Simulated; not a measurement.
# SnCoS4Cu2, PBE: a self-consistent calculation at fixed positions

Program: an electronic-structure code (development build), plane waves with its own PAW datasets. The cell is a crystal's, with a point defect. It was generated, and needn't be a real material.

## Input

Lengths are in Å, energies in eV and positions fractional. Keys for the starting density, mixing and convergence are left out.

```yaml
crystal:
  lattice:
    - [-0.119821, 5.385701, 0.027764]
    - [5.362583, -0.119821, 0.022092]
    - [2.599294, 2.605182, -5.429698]
  atoms:
    - { symbol: Sn, position: [0.491886, 0.496375, 0.01512] }
    - { symbol: Co, position: [0.982381, 0.048201, 0.974915] }
    - { symbol: S, position: [0.333905, 0.407531, 0.744804] }
    - { symbol: S, position: [0.621572, 0.054067, 0.298328] }
    - { symbol: S, position: [0.873245, 0.943684, 0.710739] }
    - { symbol: Cu, position: [0.124167, 0.605442, 0.257422] }
    - { symbol: Cu, position: [0.761544, 0.26757, 0.468389] }
    - { symbol: S, position: [0.253996, 0.719012, 0.493292] }
kpoints:
  mp_grid: { grid: [4, 4, 4], shift: [0.0, 0.0, 0.0] }
magnetization:
  spin_polarized: false
scf:
  occupations: { method: fermi_dirac }
  lower_state_search: "off"
hamiltonian:
  pseudopotentials: { kind: paw }
  xc: pbe
basis:
  ecutwfc: 420
```

## Result

- Free energy: -28005.5847 eV per cell, -3500.6981 eV per atom (its zero depends on the PAW datasets)
- Energy extrapolated to zero smearing: -28005.4798 eV per cell
- Valence electrons: 93
- k-points at the start of the run: 36
- Spin: not polarised

Electrons near each atom are the smooth valence density's integral over a sphere (radii in Å: Sn 1.40, Co 1.39, S 1.32, Cu 1.40). The spheres may overlap, only waves up to 11 Å⁻¹ are summed, and the values aren't ionic charges.

| Atom | Electrons |
|---|---|
| Sn 1 | 12.34 |
| Co 2 | 16.66 |
| S 3 | 5.61 |
| S 4 | 5.49 |
| S 5 | 5.39 |
| Cu 6 | 18.92 |
| Cu 7 | 18.91 |
| S 8 | 5.58 |

Long-wave Fourier components of the smooth valence density, as its integral over the cell times exp(-iG·r), in electrons:

| h k l | d, Å | Re | Im |
|---|---|---|---|
| 0 0 1 | 5.454 | 1.55 | -14.9 |
| 1 0 0 | 4.846 | 15.0 | 4.17 |
| 0 1 0 | 4.826 | -8.16 | -9.21 |
| 1 0 1 | 4.806 | -3.11 | -17.4 |
| 0 1 1 | 4.793 | 11.9 | 20.9 |
| 1 -1 0 | 3.885 | -9.55 | 12.7 |
| 1 1 1 | 3.715 | 16.5 | 0.52 |
| 1 -1 -1 | 3.166 | 38.4 | -21.6 |
| 1 -1 1 | 3.162 | 37.6 | 30.9 |
| 1 1 0 | 3.090 | 35.7 | 18.2 |
| 1 1 2 | 3.052 | 38.2 | -18.2 |
| 1 0 -1 | 3.028 | 8.62 | -5.72 |
| 0 1 -1 | 3.021 | -1.37 | -5.01 |
| 1 0 2 | 2.998 | -9.42 | 26.1 |

This state isn't known to be the ground state.
